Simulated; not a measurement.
# Li2Mn2Co2O8, PBE +U: a self-consistent calculation at fixed positions

Program: an electronic-structure code (development build), plane waves with its own PAW datasets. The cell is a known structure type with other elements put in, at an estimated volume. It was generated, and needn't be a real material.

## Input

Lengths are in Å, energies in eV and positions fractional. Keys for the starting density, mixing and convergence are left out.

```yaml
crystal:
  lattice:
    - [2.85983522, 4.33728409, 0.0]
    - [2.85983522, -4.33728409, 0.0]
    - [0.0, 0.0, -6.31396317]
  atoms:
    - { symbol: Li, position: [0.6637, 0.3363, 0.75] }
    - { symbol: Li, position: [0.3363, 0.6637, 0.25] }
    - { symbol: Mn, position: [0.0, 0.0, 0.0] }
    - { symbol: Mn, position: [0.0, 0.0, 0.5] }
    - { symbol: Co, position: [0.35663, 0.64337, 0.75] }
    - { symbol: Co, position: [0.64337, 0.35663, 0.25] }
    - { symbol: O, position: [0.72025, 0.76075, 0.75] }
    - { symbol: O, position: [0.27975, 0.23925, 0.25] }
    - { symbol: O, position: [0.76075, 0.72025, 0.25] }
    - { symbol: O, position: [0.23925, 0.27975, 0.75] }
    - { symbol: O, position: [0.246, 0.754, 0.96772] }
    - { symbol: O, position: [0.754, 0.246, 0.46772] }
    - { symbol: O, position: [0.754, 0.246, 0.03228] }
    - { symbol: O, position: [0.246, 0.754, 0.53228] }
kpoints:
  mp_grid: { grid: [4, 4, 3], shift: [0.5, 0.5, 0.0] }
magnetization:
  spin_polarized: true
scf:
  occupations: { method: methfessel_paxton, width: 0.0223 }
hamiltonian:
  pseudopotentials: { kind: paw }
  xc: pbe
  hubbard:
    projectors: atomic
    sites:
      - { species: Co, l: d, u_eff: 5.76 }
      - { species: Mn, l: d, u_eff: 5.11 }
basis:
  ecutwfc: 420
```

## Result

- Free energy: -22984.2359 eV per cell, -1641.7311 eV per atom (its zero depends on the PAW datasets)
- Energy extrapolated to zero smearing: -22984.2357 eV per cell
- Valence electrons: 118
- k-points at the start of the run: 24 (the crystal's symmetry wasn't imposed)
- Spin: collinear
- Total spin moment of the cell: about -10.0 μB

Electrons near each atom are the smooth valence density's integral over a sphere (radii in Å: Li 1.40, Mn 1.40, Co 1.39, O 0.95). The spheres may overlap, only waves up to 11 Å⁻¹ are summed, and the values aren't ionic charges. The spin moments are the program's own, from other spheres that don't overlap.

| Atom | Electrons | Spin moment, μB |
|---|---|---|
| Li 1 | 3.36 | 0.00 |
| Li 2 | 3.36 | 0.00 |
| Mn 3 | 14.05 | -4.05 |
| Mn 4 | 14.05 | -4.05 |
| Co 5 | 18.95 | -1.01 |
| Co 6 | 18.95 | -1.01 |
| O 7 | 5.68 | 0.14 |
| O 8 | 5.68 | 0.14 |
| O 9 | 5.68 | 0.14 |
| O 10 | 5.68 | 0.14 |
| O 11 | 5.67 | 0.21 |
| O 12 | 5.67 | 0.21 |
| O 13 | 5.67 | 0.21 |
| O 14 | 5.67 | 0.21 |

Long-wave Fourier components of the smooth valence density, as its integral over the cell times exp(-iG·r), in electrons:

| h k l | d, Å | Re | Im |
|---|---|---|---|
| 0 1 0 | 4.775 | 3.64 | 0.00 |
| 1 0 0 | 4.775 | 3.64 | 0.00 |
| 1 -1 0 | 4.337 | 14.9 | 0.00 |
| 0 1 1 | 3.809 | -22.0 | 0.00 |
| 0 1 -1 | 3.809 | 22.0 | 0.00 |
| 1 0 1 | 3.809 | 22.0 | 0.00 |
| 1 0 -1 | 3.809 | -22.0 | 0.00 |
| 1 -1 1 | 3.575 | -27.1 | 0.00 |
| 1 -1 -1 | 3.575 | 27.1 | 0.00 |
| 0 0 2 | 3.157 | -9.53 | 0.00 |
| 1 1 0 | 2.860 | 47.6 | 0.00 |
| 0 1 2 | 2.634 | 36.4 | 0.00 |
| 0 1 -2 | 2.634 | 36.4 | 0.00 |
| 1 0 2 | 2.634 | 36.4 | 0.00 |

This state isn't known to be the ground state.
